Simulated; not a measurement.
# CaCN2, HSE06: a self-consistent calculation at fixed positions

Program: an electronic-structure code (development build), plane waves with its own PAW datasets. The cell is strained, with displaced atoms. It was generated, and needn't be a real material.

## Input

Lengths are in Å, energies in eV and positions fractional. Keys for the starting density, mixing and convergence are left out.

```yaml
crystal:
  lattice:
    - [1.408857, -3.52794, -0.016907]
    - [0.012273, 2.039049, -3.205156]
    - [3.681401, 3.541374, 0.005984]
  atoms:
    - { symbol: Ca, position: [0.004269, 0.007087, 0.980229] }
    - { symbol: C, position: [0.489568, 0.476501, 0.512564] }
    - { symbol: "N", position: [0.370478, 0.62053, 0.098733] }
    - { symbol: "N", position: [0.634615, 0.351171, 0.891206] }
kpoints:
  mp_grid: { grid: [3, 3, 2], shift: [0, 0, 0] }
magnetization:
  spin_polarized: false
scf:
  occupations: { method: fermi_dirac }
hamiltonian:
  pseudopotentials: { kind: paw }
  xc: hse06
basis:
  ecutwfc: 420
```

## Result

The hybrid ran on the mesh above. Its free energy and density were then corrected to a 6×6×4 mesh, by adding the change that a PBE run showed between the two meshes.

- Free energy: -2827.8220 eV per cell, -706.9555 eV per atom (its zero depends on the PAW datasets)
- Valence electrons: 24
- k-points at the start of the run: 10
- Spin: not polarised

Electrons near each atom are the smooth valence density's integral over a sphere (radii in Å: Ca 1.40, C 1.06, N 1.02). The spheres may overlap, only waves up to 11 Å⁻¹ are summed, and the values aren't ionic charges.

| Atom | Electrons |
|---|---|
| Ca 1 | 8.96 |
| C 2 | 3.17 |
| N 3 | 4.55 |
| N 4 | 4.62 |

Long-wave Fourier components of the smooth valence density, as the integral over the cell of the density times exp(-iG·r), in electrons:

| h k l | d, Å | Re | Im |
|---|---|---|---|
| 0 0 1 | 4.602 | 11.3 | 1.34 |
| 0 1 0 | 3.213 | -0.97 | -1.03 |
| 1 0 0 | 3.209 | -1.09 | -0.23 |
| 1 -1 -1 | 3.198 | -1.17 | 0.03 |
| 1 0 -1 | 2.987 | 7.10 | -0.54 |
| 0 1 1 | 2.980 | 7.26 | 0.55 |
| 1 -1 0 | 2.958 | 7.02 | -0.01 |
| 0 1 -1 | 2.387 | 0.80 | -0.73 |
| 1 -1 -2 | 2.386 | 0.82 | -0.05 |
| 1 0 1 | 2.380 | 0.86 | 0.35 |
| 0 0 2 | 2.301 | 6.97 | 0.91 |
| 1 0 -2 | 2.125 | 5.11 | -1.60 |
| 0 1 2 | 2.119 | 5.17 | 1.23 |
| 1 -1 1 | 2.107 | 5.08 | 0.59 |

This state isn't known to be the ground state.
